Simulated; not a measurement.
# O8InW2Bi, r2SCAN: a self-consistent calculation at fixed positions

Program: an electronic-structure code (development build), plane waves with its own PAW datasets. The cell is a known structure type with other elements put in, at an estimated volume. It was generated, and needn't be a real material.

## Input

Lengths are in Å, energies in eV and positions fractional. Keys for the starting density, mixing and convergence are left out.

```yaml
crystal:
  lattice:
    - [5.6271158, 0.0, 0.0]
    - [-2.8135579, 4.87322718, 0.0]
    - [0.0, 0.0, 7.32103204]
  atoms:
    - { symbol: O, position: [0.3333, 0.6667, 0.5] }
    - { symbol: O, position: [0.6667, 0.3333, 0.5] }
    - { symbol: In, position: [0.0, 0.0, 0.0] }
    - { symbol: W, position: [0.3333, 0.6667, 0.244] }
    - { symbol: W, position: [0.6667, 0.3333, 0.756] }
    - { symbol: O, position: [0.16, 0.84, 0.19] }
    - { symbol: O, position: [0.16, 0.32, 0.19] }
    - { symbol: O, position: [0.68, 0.84, 0.19] }
    - { symbol: O, position: [0.84, 0.16, 0.81] }
    - { symbol: O, position: [0.32, 0.16, 0.81] }
    - { symbol: O, position: [0.84, 0.68, 0.81] }
    - { symbol: Bi, position: [0.0, 0.0, 0.5] }
kpoints:
  mp_grid: { grid: [4, 4, 3], shift: [0.0, 0.0, 0.5] }
magnetization:
  spin_polarized: false
scf:
  occupations: { method: fermi_dirac, width: 0.0817 }
  lower_state_search: "off"
hamiltonian:
  pseudopotentials: { kind: paw }
  xc: r2scan
basis:
  ecutwfc: 500
```

## Result

- Free energy: -43364.5090 eV per cell, -3613.7091 eV per atom (its zero depends on the PAW datasets)
- Energy extrapolated to zero smearing: -43364.4467 eV per cell
- Valence electrons: 104
- k-points at the start of the run: 17
- Spin: not polarised

Electrons near each atom are the smooth valence density's integral over a sphere (radii in Å: O 0.95, In 1.40, W 1.40, Bi 1.40). The spheres may overlap, only waves up to 11 Å⁻¹ are summed, and the values aren't ionic charges.

| Atom | Electrons |
|---|---|
| O 1 | 5.59 |
| O 2 | 5.59 |
| In 3 | 11.78 |
| W 4 | 14.26 |
| W 5 | 14.26 |
| O 6 | 5.90 |
| O 7 | 5.90 |
| O 8 | 5.90 |
| O 9 | 5.90 |
| O 10 | 5.90 |
| O 11 | 5.90 |
| Bi 12 | 12.52 |

Long-wave Fourier components of the smooth valence density, as its integral over the cell times exp(-iG·r), in electrons:

| h k l | d, Å | Re | Im |
|---|---|---|---|
| 0 0 1 | 7.321 | 0.18 | 0.00 |
| 1 0 0 | 4.873 | 12.5 | 0.00 |
| 0 1 0 | 4.873 | 12.5 | 0.00 |
| 1 -1 0 | 4.873 | 12.4 | 0.00 |
| 0 1 1 | 4.057 | 30.0 | 0.00 |
| 0 1 -1 | 4.057 | -17.1 | 0.00 |
| 1 0 1 | 4.057 | -17.1 | 0.00 |
| 1 0 -1 | 4.057 | 30.0 | 0.00 |
| 1 -1 1 | 4.057 | 30.0 | 0.00 |
| 1 -1 -1 | 4.057 | -17.1 | 0.00 |
| 0 0 2 | 3.660 | -10.8 | 0.00 |
| 0 1 2 | 2.927 | 19.2 | 0.00 |
| 0 1 -2 | 2.927 | 7.78 | 0.00 |
| 1 0 2 | 2.927 | 7.78 | 0.00 |

This state isn't known to be the ground state.
